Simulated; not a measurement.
# HoS, a composed functional: a self-consistent calculation at fixed positions

Program: an electronic-structure code (development build), plane waves with its own PAW datasets. The cell is a known structure type with other elements put in, at an estimated volume. It was generated, and needn't be a real material.

## Input

Lengths are in Å, energies in eV and positions fractional. Keys for the starting density, mixing and convergence are left out.

```yaml
crystal:
  lattice:
    - [0.0, 2.776845, 2.776845]
    - [2.776845, 0.0, 2.776845]
    - [2.776845, 2.776845, 0.0]
  atoms:
    - { symbol: Ho, position: [0.0, 0.0, 0.0], spin: 4.0 }
    - { symbol: S, position: [0.5, 0.5, 0.5], spin: 0.0 }
kpoints:
  mp_grid: { grid: [6, 6, 6], shift: [0, 0, 0] }
magnetization:
  spin_polarized: true
scf:
  occupations: { method: fermi_dirac, width: 0.0275 }
hamiltonian:
  pseudopotentials: { kind: paw }
  xc: { preset: r2scan0, exx: 0.364 }
basis:
  ecutwfc: 500
```

## Result

- Free energy: -12236.7797 eV per cell, -6118.3898 eV per atom (its zero depends on the PAW datasets)
- Energy extrapolated to zero smearing: -12236.7796 eV per cell
- Valence electrons: 27
- k-points at the start of the run: 16
- Spin: collinear
- Total spin moment of the cell: about 4.0 μB

Electrons near each atom are the smooth valence density's integral over a sphere (radii in Å: Ho 1.40, S 1.32). The spheres may overlap, only waves up to 11 Å⁻¹ are summed, and the values aren't ionic charges. The spin moments are the program's own, from other spheres that don't overlap.

| Atom | Electrons | Spin moment, μB |
|---|---|---|
| Ho 1 | 18.75 | 4.02 |
| S 2 | 5.54 | -0.03 |

Long-wave Fourier components of the smooth valence density, as its integral over the cell times exp(-iG·r), in electrons:

| h k l | d, Å | Re | Im |
|---|---|---|---|
| 0 0 1 | 3.206 | 11.0 | 0.00 |
| 0 1 0 | 3.206 | 11.0 | 0.00 |
| 1 0 0 | 3.206 | 11.0 | 0.00 |
| 1 1 1 | 3.206 | 11.0 | 0.00 |
| 0 1 1 | 2.777 | 14.9 | 0.00 |
| 1 0 1 | 2.777 | 14.9 | 0.00 |
| 1 1 0 | 2.777 | 14.9 | 0.00 |
| 0 1 -1 | 1.964 | 9.76 | 0.00 |
| 1 0 -1 | 1.964 | 9.76 | 0.00 |
| 1 1 2 | 1.964 | 9.77 | 0.00 |
| 1 2 1 | 1.964 | 9.76 | 0.00 |
| 1 -1 0 | 1.964 | 9.76 | 0.00 |
| 2 1 1 | 1.964 | 9.76 | 0.00 |
| 0 1 2 | 1.675 | 7.08 | 0.00 |

This state isn't known to be the ground state. A hybrid can settle in a wrong state on a partly filled d or f shell, so these values are doubtful.
